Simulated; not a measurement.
# CaMgC2Te6, a composed functional: a self-consistent calculation at fixed positions

Program: an electronic-structure code (development build), plane waves with its own PAW datasets. The cell is a known structure type with other elements put in, then strained and with its atoms displaced. It was generated, and needn't be a real material.

## Input

Lengths are in Å, energies in eV and positions fractional. Keys for the starting density, mixing and convergence are left out.

```yaml
crystal:
  lattice:
    - [6.561808, 0.003656, -0.004496]
    - [-3.277738, 5.679836, 0.004305]
    - [-3.284837, 1.894691, 7.286364]
  atoms:
    - { symbol: Ca, position: [0.004365, 0.005235, 0.001262] }
    - { symbol: Mg, position: [0.499351, 0.503441, 0.501226] }
    - { symbol: C, position: [0.244456, 0.762344, 0.724681] }
    - { symbol: C, position: [0.764309, 0.245107, 0.275757] }
    - { symbol: Te, position: [0.486421, 0.71972, 0.730836] }
    - { symbol: Te, position: [0.275176, 0.040481, 0.731571] }
    - { symbol: Te, position: [0.957526, 0.504145, 0.728467] }
    - { symbol: Te, position: [0.505856, 0.283305, 0.27205] }
    - { symbol: Te, position: [0.721433, 0.961279, 0.27162] }
    - { symbol: Te, position: [0.041998, 0.492427, 0.269976] }
kpoints:
  mp_grid: { grid: [3, 4, 3], shift: [0.5, 0.0, 0.5] }
magnetization:
  spin_polarized: false
scf:
  occupations: { method: fermi_dirac }
  lower_state_search: "off"
hamiltonian:
  pseudopotentials: { kind: paw }
  xc: { exchange: rpbe, correlation: pbe }
basis:
  ecutwfc: 420
```

## Result

- Free energy: -46174.2374 eV per cell, -4617.4237 eV per atom (its zero depends on the PAW datasets)
- Energy extrapolated to zero smearing: -46174.2044 eV per cell
- Valence electrons: 124
- k-points at the start of the run: 19
- Spin: not polarised

Electrons near each atom are the smooth valence density's integral over a sphere (radii in Å: Ca 1.40, Mg 1.40, C 1.06, Te 1.40). The spheres may overlap, only waves up to 11 Å⁻¹ are summed, and the values aren't ionic charges.

| Atom | Electrons |
|---|---|
| Ca 1 | 8.35 |
| Mg 2 | 9.03 |
| C 3 | 4.91 |
| C 4 | 4.86 |
| Te 5 | 14.75 |
| Te 6 | 14.69 |
| Te 7 | 14.62 |
| Te 8 | 14.58 |
| Te 9 | 14.70 |
| Te 10 | 14.73 |

Long-wave Fourier components of the smooth valence density, as its integral over the cell times exp(-iG·r), in electrons:

| h k l | d, Å | Re | Im |
|---|---|---|---|
| 0 0 1 | 7.283 | -12.7 | 0.05 |
| 1 0 0 | 5.501 | -5.67 | -0.92 |
| 1 -1 -1 | 5.499 | -5.93 | 0.29 |
| 0 1 0 | 5.498 | -6.46 | -0.47 |
| 1 0 -1 | 5.045 | -9.77 | -0.36 |
| 0 1 1 | 5.042 | -9.16 | 0.04 |
| 1 -1 0 | 5.036 | -9.31 | 0.66 |
| 1 -1 -2 | 3.940 | 38.1 | -0.29 |
| 1 0 1 | 3.937 | 38.6 | -0.40 |
| 0 1 -1 | 3.936 | 38.5 | -0.43 |
| 0 0 2 | 3.642 | -54.6 | 0.40 |
| 1 0 -2 | 3.466 | 8.14 | 1.06 |
| 0 1 2 | 3.465 | 8.80 | 0.63 |
| 1 -1 1 | 3.461 | 8.45 | -0.59 |

This state isn't known to be the ground state.
